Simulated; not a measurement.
# LuN, PBE: a self-consistent calculation at fixed positions

Program: an electronic-structure code (development build), plane waves with its own PAW datasets. The cell is a known structure type with other elements put in, then strained and with its atoms displaced. It was generated, and needn't be a real material.

## Input

Lengths are in Å, energies in eV and positions fractional. Keys for the starting density, mixing and convergence are left out.

```yaml
crystal:
  lattice:
    - [0.048007, 2.472768, 2.469248]
    - [2.475163, 0.014601, 2.502654]
    - [2.466251, 2.497262, 0.023514]
  atoms:
    - { symbol: Lu, position: [0.985435, 0.015503, 0.992385] }
    - { symbol: "N", position: [0.49732, 0.473121, 0.535715] }
kpoints:
  mp_grid: { grid: [6, 6, 6], shift: [0.0, 0.0, 0.5] }
magnetization:
  spin_polarized: false
scf:
  occupations: { method: fermi_dirac }
  lower_state_search: "off"
hamiltonian:
  pseudopotentials: { kind: paw }
  xc: pbe
basis:
  ecutwfc: 420
```

## Result

- Free energy: -15119.7832 eV per cell, -7559.8916 eV per atom (its zero depends on the PAW datasets)
- Energy extrapolated to zero smearing: -15119.7831 eV per cell
- Valence electrons: 30
- k-points at the start of the run: 108
- Spin: not polarised

Electrons near each atom are the smooth valence density's integral over a sphere (radii in Å: Lu 1.40, N 1.02). The spheres may overlap, only waves up to 11 Å⁻¹ are summed, and the values aren't ionic charges.

| Atom | Electrons |
|---|---|
| Lu 1 | 22.95 |
| N 2 | 4.78 |

Long-wave Fourier components of the smooth valence density, as its integral over the cell times exp(-iG·r), in electrons:

| h k l | d, Å | Re | Im |
|---|---|---|---|
| 1 1 1 | 2.881 | 13.4 | 0.84 |
| 0 1 0 | 2.858 | 13.3 | -2.20 |
| 0 0 1 | 2.844 | 13.4 | 1.55 |
| 1 0 0 | 2.807 | 13.2 | 1.46 |
| 1 0 1 | 2.478 | 17.8 | 1.49 |
| 1 1 0 | 2.474 | 18.0 | 0.46 |
| 0 1 1 | 2.446 | 17.8 | -0.90 |
| 1 2 1 | 1.760 | 12.3 | -0.40 |
| 1 1 2 | 1.755 | 12.2 | 0.57 |
| 0 1 -1 | 1.754 | 12.1 | -0.97 |
| 2 1 1 | 1.747 | 12.1 | 1.39 |
| 1 -1 0 | 1.727 | 11.8 | 1.76 |
| 1 0 -1 | 1.720 | 11.9 | 0.80 |
| 2 2 1 | 1.500 | 7.63 | 0.16 |

This state isn't known to be the ground state.
